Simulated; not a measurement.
# Br2Ca2Zr2, a composed functional: a self-consistent calculation at fixed positions

Program: an electronic-structure code (development build), plane waves with its own PAW datasets. The cell is a known structure type with other elements put in, at an estimated volume. It was generated, and needn't be a real material.

## Input

Lengths are in Å, energies in eV and positions fractional. Keys for the starting density, mixing and convergence are left out.

```yaml
crystal:
  lattice:
    - [4.747429, 0.0, 0.0]
    - [-2.373715, 4.111395, 0.0]
    - [0.0, 0.0, 7.124528]
  atoms:
    - { symbol: Br, position: [0.3333, 0.6667, 0.25] }
    - { symbol: Br, position: [0.6666, 0.3333, 0.75] }
    - { symbol: Ca, position: [0.0, 0.0, 0.0] }
    - { symbol: Ca, position: [0.0, 0.0, 0.5] }
    - { symbol: Zr, position: [0.3333, 0.6667, 0.75] }
    - { symbol: Zr, position: [0.6666, 0.3333, 0.25] }
kpoints:
  mp_grid: { grid: [5, 5, 3], shift: [0.0, 0.0, 0.5] }
magnetization:
  spin_polarized: false
scf:
  occupations: { method: fermi_dirac }
  lower_state_search: "off"
hamiltonian:
  pseudopotentials: { kind: paw }
  xc: { exchange: { rpbe: 0.12, rpw86: 0.88 }, correlation: lda }
basis:
  ecutwfc: 420
```

## Result

- Free energy: -17943.1225 eV per cell, -2990.5204 eV per atom (its zero depends on the PAW datasets)
- Energy extrapolated to zero smearing: -17943.0146 eV per cell
- Valence electrons: 58
- k-points at the start of the run: 18
- Spin: not polarised

Electrons near each atom are the smooth valence density's integral over a sphere (radii in Å: Br 1.40, Ca 1.40, Zr 1.40). The spheres may overlap, only waves up to 11 Å⁻¹ are summed, and the values aren't ionic charges.

| Atom | Electrons |
|---|---|
| Br 1 | 6.28 |
| Br 2 | 6.28 |
| Ca 3 | 8.69 |
| Ca 4 | 8.69 |
| Zr 5 | 10.20 |
| Zr 6 | 10.20 |

Long-wave Fourier components of the smooth valence density, as its integral over the cell times exp(-iG·r), in electrons:

| h k l | d, Å | Re | Im |
|---|---|---|---|
| 0 1 0 | 4.111 | 1.83 | 0.00 |
| 1 0 0 | 4.111 | 1.83 | 0.00 |
| 1 -1 0 | 4.111 | 1.83 | 0.00 |
| 0 0 2 | 3.562 | -8.77 | 0.00 |
| 0 1 1 | 3.561 | -5.97 | 0.00 |
| 0 1 -1 | 3.561 | 5.97 | 0.00 |
| 1 0 1 | 3.561 | 5.97 | 0.00 |
| 1 0 -1 | 3.561 | -5.97 | 0.00 |
| 1 -1 1 | 3.561 | -5.97 | 0.00 |
| 1 -1 -1 | 3.561 | 5.97 | 0.00 |
| 0 1 2 | 2.692 | 17.7 | 0.00 |
| 0 1 -2 | 2.692 | 17.7 | 0.00 |
| 1 0 2 | 2.692 | 17.7 | 0.00 |
| 1 0 -2 | 2.692 | 17.7 | 0.00 |

This state isn't known to be the ground state.
